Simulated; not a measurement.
# Si4Re4La2, PBE: a self-consistent calculation at fixed positions

Program: an electronic-structure code (development build), plane waves with its own PAW datasets. The cell is disordered. It was generated, and needn't be a real material.

## Input

Lengths are in Å, energies in eV and positions fractional. Keys for the starting density, mixing and convergence are left out.

```yaml
crystal:
  lattice:
    - [6.072244, -0.008086, -0.12222]
    - [-0.763514, 5.466997, -0.166501]
    - [0.915314, 0.12668, 6.03894]
  atoms:
    - { symbol: Si, position: [0.726325, 0.154963, 0.157813] }
    - { symbol: Si, position: [0.724325, 0.763244, 0.262203] }
    - { symbol: Re, position: [0.410508, 0.586892, 0.545338] }
    - { symbol: Re, position: [0.788165, 0.978038, 0.725095] }
    - { symbol: Re, position: [0.109456, 0.323828, 0.299547] }
    - { symbol: Re, position: [0.466446, 0.535756, 0.012364] }
    - { symbol: La, position: [0.973268, 0.529591, 0.880057] }
    - { symbol: La, position: [0.297425, 0.075524, 0.751711] }
    - { symbol: Si, position: [0.299946, 0.898549, 0.184668] }
    - { symbol: Si, position: [0.735978, 0.349976, 0.522383] }
kpoints:
  mp_grid: { grid: [3, 4, 3], shift: [0.0, 0.5, 0.0] }
magnetization:
  spin_polarized: false
scf:
  occupations: { method: fermi_dirac }
  lower_state_search: "off"
hamiltonian:
  pseudopotentials: { kind: paw }
  xc: pbe
basis:
  ecutwfc: 420
```

## Result

- Free energy: -58510.1000 eV per cell, -5851.0100 eV per atom (its zero depends on the PAW datasets)
- Energy extrapolated to zero smearing: -58509.9339 eV per cell
- Valence electrons: 98
- k-points at the start of the run: 18
- Spin: not polarised

Electrons near each atom are the smooth valence density's integral over a sphere (radii in Å: Si 1.40, Re 1.40, La 1.40). The spheres may overlap, only waves up to 11 Å⁻¹ are summed, and the values aren't ionic charges.

| Atom | Electrons |
|---|---|
| Si 1 | 3.52 |
| Si 2 | 3.50 |
| Re 3 | 13.58 |
| Re 4 | 13.43 |
| Re 5 | 13.45 |
| Re 6 | 13.54 |
| La 7 | 8.48 |
| La 8 | 8.41 |
| Si 9 | 3.20 |
| Si 10 | 3.64 |

Long-wave Fourier components of the smooth valence density, as its integral over the cell times exp(-iG·r), in electrons:

| h k l | d, Å | Re | Im |
|---|---|---|---|
| 0 0 1 | 6.057 | 0.36 | 9.50 |
| 1 0 0 | 5.966 | -6.68 | -5.77 |
| 0 1 0 | 5.469 | -14.3 | -2.48 |
| 1 0 1 | 4.549 | -8.95 | -1.02 |
| 1 -1 0 | 4.336 | 13.2 | 25.9 |
| 0 1 -1 | 4.084 | 4.13 | -10.3 |
| 0 1 1 | 4.035 | -11.6 | 13.4 |
| 1 0 -1 | 4.004 | 7.93 | 6.23 |
| 1 1 0 | 3.783 | 4.10 | 0.54 |
| 1 -1 1 | 3.709 | 4.33 | -8.89 |
| 1 -1 -1 | 3.367 | -4.48 | -8.57 |
| 1 1 1 | 3.318 | -10.7 | 4.61 |
| 1 1 -1 | 3.109 | 8.19 | -4.37 |
| 0 0 2 | 3.029 | -4.31 | -1.37 |

This state isn't known to be the ground state.
